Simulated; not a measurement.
# Ca2C2N4, LDA: a self-consistent calculation at fixed positions

Program: an electronic-structure code (development build), plane waves with its own PAW datasets. The cell is disordered. It was generated, and needn't be a real material.

## Input

Lengths are in Å, energies in eV and positions fractional. Keys for the starting density, mixing and convergence are left out.

```yaml
crystal:
  lattice:
    - [4.366467, -0.125858, 0.271225]
    - [-0.289179, 4.969601, 0.284484]
    - [0.587016, -0.029521, 5.8207]
  atoms:
    - { symbol: Ca, position: [0.403222, 0.798944, 0.884898] }
    - { symbol: Ca, position: [0.149284, 0.292661, 0.357883] }
    - { symbol: C, position: [0.835555, 0.681532, 0.157284] }
    - { symbol: C, position: [0.69469, 0.17119, 0.111891] }
    - { symbol: "N", position: [0.946339, 0.394167, 0.840326] }
    - { symbol: "N", position: [0.968251, 0.710928, 0.615229] }
    - { symbol: "N", position: [0.683659, 0.887267, 0.435617] }
    - { symbol: "N", position: [0.616422, 0.459964, 0.568413] }
kpoints:
  mp_grid: { grid: [4, 4, 3], shift: [0.0, 0.0, 0.5] }
magnetization:
  spin_polarized: false
scf:
  occupations: { method: fermi_dirac }
  lower_state_search: "off"
hamiltonian:
  pseudopotentials: { kind: paw }
  xc: lda
basis:
  ecutwfc: 420
```

## Result

- Free energy: -5509.3311 eV per cell, -688.6664 eV per atom (its zero depends on the PAW datasets)
- Energy extrapolated to zero smearing: -5509.2517 eV per cell
- Valence electrons: 48
- k-points at the start of the run: 26
- Spin: not polarised

Electrons near each atom are the smooth valence density's integral over a sphere (radii in Å: Ca 1.40, C 1.06, N 1.02). The spheres may overlap, only waves up to 11 Å⁻¹ are summed, and the values aren't ionic charges.

| Atom | Electrons |
|---|---|
| Ca 1 | 8.38 |
| Ca 2 | 8.38 |
| C 3 | 3.10 |
| C 4 | 3.14 |
| N 5 | 4.28 |
| N 6 | 4.33 |
| N 7 | 4.31 |
| N 8 | 4.29 |

Long-wave Fourier components of the smooth valence density, as the integral over the cell of the density times exp(-iG·r), in electrons:

| h k l | d, Å | Re | Im |
|---|---|---|---|
| 0 0 1 | 5.763 | -3.63 | 0.82 |
| 0 1 0 | 4.960 | -4.88 | 3.22 |
| 1 0 0 | 4.301 | 2.01 | 4.21 |
| 0 1 1 | 3.877 | -5.02 | -0.20 |
| 1 0 1 | 3.760 | -2.53 | -3.85 |
| 0 1 -1 | 3.652 | 10.3 | 5.76 |
| 1 -1 0 | 3.408 | -2.86 | 5.04 |
| 1 0 -1 | 3.201 | -3.46 | 0.50 |
| 1 1 0 | 3.111 | -7.61 | -5.31 |
| 1 -1 1 | 3.057 | -7.18 | -5.97 |
| 1 1 1 | 2.939 | 8.96 | 1.10 |
| 0 0 2 | 2.881 | 2.29 | 6.31 |
| 1 -1 -1 | 2.824 | -12.9 | 8.44 |
| 1 0 2 | 2.602 | 4.39 | 1.96 |

This state isn't known to be the ground state.
